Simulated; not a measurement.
# As4Ge4, a composed functional: a self-consistent calculation at fixed positions

Program: an electronic-structure code (development build), plane waves with its own PAW datasets. The cell is strained, with displaced atoms. It was generated, and needn't be a real material.

## Input

Lengths are in Å, energies in eV and positions fractional. Keys for the starting density, mixing and convergence are left out.

```yaml
crystal:
  lattice:
    - [-1.861019, 1.864437, 2.921688]
    - [5.618737, 1.87563, 2.937286]
    - [1.872212, 5.636391, -2.942001]
  atoms:
    - { symbol: As, position: [0.952924, 0.171506, 0.279901] }
    - { symbol: As, position: [0.373103, 0.737406, 0.294206] }
    - { symbol: As, position: [0.465908, 0.205538, 0.802841] }
    - { symbol: As, position: [0.891039, 0.681466, 0.773651] }
    - { symbol: Ge, position: [0.028966, 0.001017, 0.032783] }
    - { symbol: Ge, position: [0.520949, 0.496343, 0.960614] }
    - { symbol: Ge, position: [0.623414, 0.02247, 0.471875] }
    - { symbol: Ge, position: [0.001058, 0.502583, 0.542985] }
kpoints:
  mp_grid: { grid: [5, 3, 3], shift: [0.0, 0.5, 0.0] }
magnetization:
  spin_polarized: false
scf:
  occupations: { method: gaussian, width: 0.0659 }
  lower_state_search: "off"
hamiltonian:
  pseudopotentials: { kind: paw }
  xc: { exchange: r2scan, correlation: pbe }
basis:
  ecutwfc: 500
```

## Result

- Free energy: -36660.8106 eV per cell, -4582.6013 eV per atom (its zero depends on the PAW datasets)
- Energy extrapolated to zero smearing: -36660.8090 eV per cell
- Valence electrons: 116
- k-points at the start of the run: 23
- Spin: not polarised

Electrons near each atom are the smooth valence density's integral over a sphere (radii in Å: As 1.40, Ge 1.40). The spheres may overlap, only waves up to 11 Å⁻¹ are summed, and the values aren't ionic charges.

| Atom | Electrons |
|---|---|
| As 1 | 14.69 |
| As 2 | 14.10 |
| As 3 | 14.11 |
| As 4 | 14.51 |
| Ge 5 | 13.14 |
| Ge 6 | 13.07 |
| Ge 7 | 13.33 |
| Ge 8 | 12.99 |

Long-wave Fourier components of the smooth valence density, as its integral over the cell times exp(-iG·r), in electrons:

| h k l | d, Å | Re | Im |
|---|---|---|---|
| 0 0 1 | 6.334 | 0.16 | 1.47 |
| 0 1 0 | 6.317 | 3.26 | -1.09 |
| 0 1 1 | 5.304 | 0.46 | -20.3 |
| 0 1 -1 | 3.940 | -1.35 | 13.7 |
| 1 0 0 | 3.913 | 3.73 | 7.03 |
| 1 1 0 | 3.458 | 4.97 | 5.12 |
| 1 0 -1 | 3.457 | 3.66 | -0.61 |
| 0 1 2 | 3.229 | 1.03 | -1.16 |
| 0 2 1 | 3.223 | 2.82 | 4.29 |
| 1 0 1 | 3.214 | -12.7 | -10.6 |
| 1 -1 0 | 3.209 | -1.18 | 0.10 |
| 0 0 2 | 3.167 | -1.08 | 17.8 |
| 0 2 0 | 3.159 | 7.67 | -26.4 |
| 1 1 1 | 3.151 | 2.50 | -33.8 |

This state isn't known to be the ground state.
